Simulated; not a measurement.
# Si2Pt2Th, r2SCAN: a self-consistent calculation at fixed positions

Program: an electronic-structure code (development build), plane waves with its own PAW datasets. The cell matches entry 1538199 of the Crystallography Open Database, at 1.032 times its volume per atom.

## Input

Lengths are in Å, energies in eV and positions fractional. Keys for the starting density, mixing and convergence are left out.

```yaml
crystal:
  lattice:
    - [0.0, 4.30005, 0.0]
    - [4.30005, 0.0, 0.0]
    - [2.150025, 2.150025, -4.94388]
  atoms:
    - { symbol: Si, position: [0.375, 0.375, 0.25] }
    - { symbol: Si, position: [0.625, 0.625, 0.75] }
    - { symbol: Pt, position: [0.75, 0.25, 0.5] }
    - { symbol: Pt, position: [0.25, 0.75, 0.5] }
    - { symbol: Th, position: [0.0, 0.0, 0.0] }
kpoints:
  mp_grid: { grid: [5, 5, 4], shift: [0.5, 0.5, 0.5] }
magnetization:
  spin_polarized: false
scf:
  occupations: { method: fermi_dirac }
  lower_state_search: "off"
hamiltonian:
  pseudopotentials: { kind: paw }
  xc: r2scan
basis:
  ecutwfc: 500
```

## Result

- Free energy: -39601.6655 eV per cell, -7920.3331 eV per atom (its zero depends on the PAW datasets)
- Energy extrapolated to zero smearing: -39601.6302 eV per cell
- Valence electrons: 56
- k-points at the start of the run: 30
- Spin: not polarised

Electrons near each atom are the smooth valence density's integral over a sphere (radii in Å: Si 1.40, Pt 1.40, Th 1.40). The spheres may overlap, only waves up to 11 Å⁻¹ are summed, and the values aren't ionic charges.

| Atom | Electrons |
|---|---|
| Si 1 | 3.73 |
| Si 2 | 3.73 |
| Pt 3 | 17.26 |
| Pt 4 | 17.26 |
| Th 5 | 8.45 |

Long-wave Fourier components of the smooth valence density, as its integral over the cell times exp(-iG·r), in electrons:

| h k l | d, Å | Re | Im |
|---|---|---|---|
| 0 0 1 | 4.944 | -22.0 | 0.00 |
| 0 1 0 | 3.943 | 3.19 | 0.00 |
| 0 1 1 | 3.943 | 3.19 | 0.00 |
| 1 0 0 | 3.943 | 3.19 | 0.00 |
| 1 0 1 | 3.943 | 3.19 | 0.00 |
| 1 1 1 | 3.041 | -16.1 | 0.00 |
| 1 -1 0 | 3.041 | -16.1 | 0.00 |
| 0 1 2 | 2.616 | 3.58 | 0.00 |
| 0 1 -1 | 2.616 | 3.57 | 0.00 |
| 1 0 2 | 2.616 | 3.58 | 0.00 |
| 1 0 -1 | 2.616 | 3.57 | 0.00 |
| 1 1 0 | 2.590 | 21.3 | 0.00 |
| 1 1 2 | 2.590 | 21.3 | 0.00 |
| 1 -1 1 | 2.590 | 21.3 | 0.00 |

This state isn't known to be the ground state.
